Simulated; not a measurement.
# PbNCa3, r2SCAN: a self-consistent calculation at fixed positions

Program: an electronic-structure code (development build), plane waves with its own PAW datasets. The cell is strained, with displaced atoms. It was generated, and needn't be a real material.

## Input

Lengths are in Å, energies in eV and positions fractional. Keys for the starting density, mixing and convergence are left out.

```yaml
crystal:
  lattice:
    - [5.101197, 0.078084, 0.000394]
    - [0.078084, 5.007851, 0.04451]
    - [0.000394, 0.04451, 5.24323]
  atoms:
    - { symbol: Pb, position: [0.493835, 0.495229, 0.504546] }
    - { symbol: "N", position: [0.028268, 0.010175, 0.000656] }
    - { symbol: Ca, position: [0.996625, 0.50032, 0.521402] }
    - { symbol: Ca, position: [0.492137, 0.004623, 0.508189] }
    - { symbol: Ca, position: [0.50561, 0.502523, 0.005202] }
kpoints:
  mp_grid: { grid: [4, 4, 4], shift: [0.5, 0.0, 0.0] }
magnetization:
  spin_polarized: false
scf:
  occupations: { method: methfessel_paxton, width: 0.0415 }
  lower_state_search: "off"
hamiltonian:
  pseudopotentials: { kind: paw }
  xc: r2scan
basis:
  ecutwfc: 500
```

## Result

- Free energy: -17763.3744 eV per cell, -3552.6749 eV per atom (its zero depends on the PAW datasets)
- Energy extrapolated to zero smearing: -17763.3744 eV per cell
- Valence electrons: 49
- k-points at the start of the run: 32
- Spin: not polarised

Electrons near each atom are the smooth valence density's integral over a sphere (radii in Å: Pb 1.40, N 1.02, Ca 1.40). The spheres may overlap, only waves up to 11 Å⁻¹ are summed, and the values aren't ionic charges.

| Atom | Electrons |
|---|---|
| Pb 1 | 12.93 |
| N 2 | 4.25 |
| Ca 3 | 8.71 |
| Ca 4 | 8.78 |
| Ca 5 | 8.62 |

Long-wave Fourier components of the smooth valence density, as its integral over the cell times exp(-iG·r), in electrons:

| h k l | d, Å | Re | Im |
|---|---|---|---|
| 0 0 1 | 5.243 | -14.5 | 1.51 |
| 1 0 0 | 5.099 | -14.4 | -1.21 |
| 0 1 0 | 5.005 | -14.3 | -0.72 |
| 1 0 -1 | 3.656 | 6.75 | -0.40 |
| 1 0 1 | 3.655 | 6.78 | 0.51 |
| 0 1 1 | 3.652 | 6.76 | -0.31 |
| 1 1 0 | 3.629 | 6.57 | -0.90 |
| 0 1 -1 | 3.589 | 6.61 | 0.89 |
| 1 -1 0 | 3.518 | 6.53 | -1.12 |
| 1 1 1 | 3.001 | 12.5 | -2.39 |
| 1 1 -1 | 2.966 | 12.4 | -0.35 |
| 1 -1 -1 | 2.938 | 12.4 | 1.03 |
| 1 -1 1 | 2.905 | 12.3 | -0.97 |
| 0 0 2 | 2.621 | 23.9 | -2.57 |

This state isn't known to be the ground state.
